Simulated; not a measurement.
# Cl4, BLYP: a self-consistent calculation at fixed positions

Program: an electronic-structure code (development build), plane waves with its own PAW datasets. The cell is a known structure type with other elements put in, then strained and with its atoms displaced. It was generated, and needn't be a real material.

## Input

Lengths are in Å, energies in eV and positions fractional. Keys for the starting density, mixing and convergence are left out.

```yaml
crystal:
  lattice:
    - [3.233027, 2.136161, 0.098039]
    - [3.265622, -2.183362, 0.153125]
    - [-0.32494, 0.103201, -8.401017]
  atoms:
    - { symbol: Cl, position: [0.116981, 0.870754, 0.892425] }
    - { symbol: Cl, position: [0.381135, 0.636289, 0.377815] }
    - { symbol: Cl, position: [0.875728, 0.15802, 0.073241] }
    - { symbol: Cl, position: [0.624565, 0.311013, 0.610323] }
kpoints:
  mp_grid: { grid: [5, 5, 2], shift: [0.5, 0.5, 0.5] }
magnetization:
  spin_polarized: false
scf:
  occupations: { method: fermi_dirac }
  lower_state_search: "off"
hamiltonian:
  pseudopotentials: { kind: paw }
  xc: blyp
basis:
  ecutwfc: 420
```

## Result

- Free energy: -4337.3257 eV per cell, -1084.3314 eV per atom (its zero depends on the PAW datasets)
- Energy extrapolated to zero smearing: -4337.3222 eV per cell
- Valence electrons: 28
- k-points at the start of the run: 25
- Spin: not polarised

Electrons near each atom are the smooth valence density's integral over a sphere (radii in Å: Cl 1.28). The spheres may overlap, only waves up to 11 Å⁻¹ are summed, and the values aren't ionic charges.

| Atom | Electrons |
|---|---|
| Cl 1 | 6.37 |
| Cl 2 | 5.94 |
| Cl 3 | 6.38 |
| Cl 4 | 5.94 |

Long-wave Fourier components of the smooth valence density, as its integral over the cell times exp(-iG·r), in electrons:

| h k l | d, Å | Re | Im |
|---|---|---|---|
| 0 0 1 | 8.380 | 1.09 | 0.79 |
| 0 0 2 | 4.190 | 5.05 | 0.95 |
| 0 1 0 | 3.616 | 0.86 | -1.22 |
| 1 0 0 | 3.572 | 0.07 | 0.25 |
| 0 1 -1 | 3.400 | 5.84 | -1.65 |
| 1 0 -1 | 3.313 | 9.45 | -0.57 |
| 1 0 1 | 3.260 | 7.86 | 0.97 |
| 0 1 1 | 3.247 | 7.72 | 1.43 |
| 1 1 0 | 3.242 | 14.3 | 0.55 |
| 1 1 -1 | 3.105 | 2.40 | -1.53 |
| 1 1 1 | 2.948 | -0.66 | -0.85 |
| 0 1 -2 | 2.828 | 10.9 | -1.31 |
| 0 0 3 | 2.793 | 2.90 | 0.14 |
| 1 0 -2 | 2.749 | -6.38 | 0.80 |

This state isn't known to be the ground state.
